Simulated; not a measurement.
# Cu4Ti2Bi2Pb3Ni3Tb3, PBE: a self-consistent calculation at fixed positions

Program: an electronic-structure code (development build), plane waves with its own PAW datasets. The cell is a stack of two films. It was generated, and needn't be a real material.

## Input

Lengths are in Å, energies in eV and positions fractional. Keys for the starting density, mixing and convergence are left out.

```yaml
crystal:
  lattice:
    - [4.518956, 0.00138, 0.002472]
    - [2.260673, 3.905828, 0.003771]
    - [0.010607, 0.012557, 19.308234]
  atoms:
    - { symbol: Cu, position: [0.695562, 0.306121, 0.166267] }
    - { symbol: Cu, position: [0.02432, 0.670447, 0.354805] }
    - { symbol: Cu, position: [0.006448, 0.660526, 0.07115] }
    - { symbol: Cu, position: [0.350459, 0.995815, 0.264908] }
    - { symbol: Ti, position: [0.684536, 0.33076, 0.02479] }
    - { symbol: Ti, position: [0.029517, 0.654532, 0.210008] }
    - { symbol: Bi, position: [0.357492, 0.015472, 0.115681] }
    - { symbol: Bi, position: [0.731982, 0.301694, 0.306013] }
    - { symbol: Pb, position: [0.522296, 0.290709, 0.451109] }
    - { symbol: Pb, position: [0.861824, 0.616851, 0.637058] }
    - { symbol: Pb, position: [0.202629, 0.944679, 0.82733] }
    - { symbol: Ni, position: [0.865742, 0.618001, 0.495938] }
    - { symbol: Ni, position: [0.195339, 0.952196, 0.689224] }
    - { symbol: Ni, position: [0.54875, 0.261551, 0.878854] }
    - { symbol: Tb, position: [0.184378, 0.971569, 0.543646] }
    - { symbol: Tb, position: [0.536923, 0.28704, 0.740431] }
    - { symbol: Tb, position: [0.867184, 0.608983, 0.924001] }
kpoints:
  mp_grid: { grid: [5, 5, 1], shift: [0.5, 0.0, 0.0] }
magnetization:
  spin_polarized: false
scf:
  occupations: { method: fermi_dirac }
  lower_state_search: "off"
hamiltonian:
  pseudopotentials: { kind: paw }
  xc: pbe
basis:
  ecutwfc: 420
```

## Result

- Free energy: -139346.7423 eV per cell, -8196.8672 eV per atom (its zero depends on the PAW datasets)
- Energy extrapolated to zero smearing: -139345.4372 eV per cell
- Valence electrons: 283
- k-points at the start of the run: 13
- Spin: not polarised

Electrons near each atom are the smooth valence density's integral over a sphere (radii in Å: Cu 1.40, Ti 1.40, Bi 1.40, Pb 1.40, Ni 1.38, Tb 1.40). The spheres may overlap, only waves up to 11 Å⁻¹ are summed, and the values aren't ionic charges.

| Atom | Electrons |
|---|---|
| Cu 1 | 18.72 |
| Cu 2 | 18.46 |
| Cu 3 | 18.71 |
| Cu 4 | 18.61 |
| Ti 5 | 10.76 |
| Ti 6 | 10.78 |
| Bi 7 | 13.02 |
| Bi 8 | 13.03 |
| Pb 9 | 12.19 |
| Pb 10 | 12.21 |
| Pb 11 | 12.26 |
| Ni 12 | 17.65 |
| Ni 13 | 17.69 |
| Ni 14 | 17.69 |
| Tb 15 | 17.00 |
| Tb 16 | 17.01 |
| Tb 17 | 17.03 |

Long-wave Fourier components of the smooth valence density, as its integral over the cell times exp(-iG·r), in electrons:

| h k l | d, Å | Re | Im |
|---|---|---|---|
| 0 0 1 | 19.308 | 3.96 | -15.8 |
| 0 0 2 | 9.654 | -13.6 | -8.03 |
| 0 0 3 | 6.436 | -13.9 | 3.74 |
| 0 0 4 | 4.827 | -0.71 | -0.76 |
| 1 1 0 | 3.913 | 1.19 | 12.6 |
| 1 0 0 | 3.910 | 16.5 | 9.42 |
| 0 1 0 | 3.905 | -6.76 | 0.02 |
| 0 0 5 | 3.862 | -59.4 | -4.60 |
| 1 1 1 | 3.836 | 14.3 | 26.8 |
| 1 1 -1 | 3.833 | -3.62 | 2.76 |
| 1 0 1 | 3.833 | -4.57 | 4.92 |
| 1 0 -1 | 3.832 | -25.6 | 27.3 |
| 0 1 1 | 3.829 | -4.97 | -5.58 |
| 0 1 -1 | 3.827 | -16.2 | -29.8 |

This state isn't known to be the ground state.
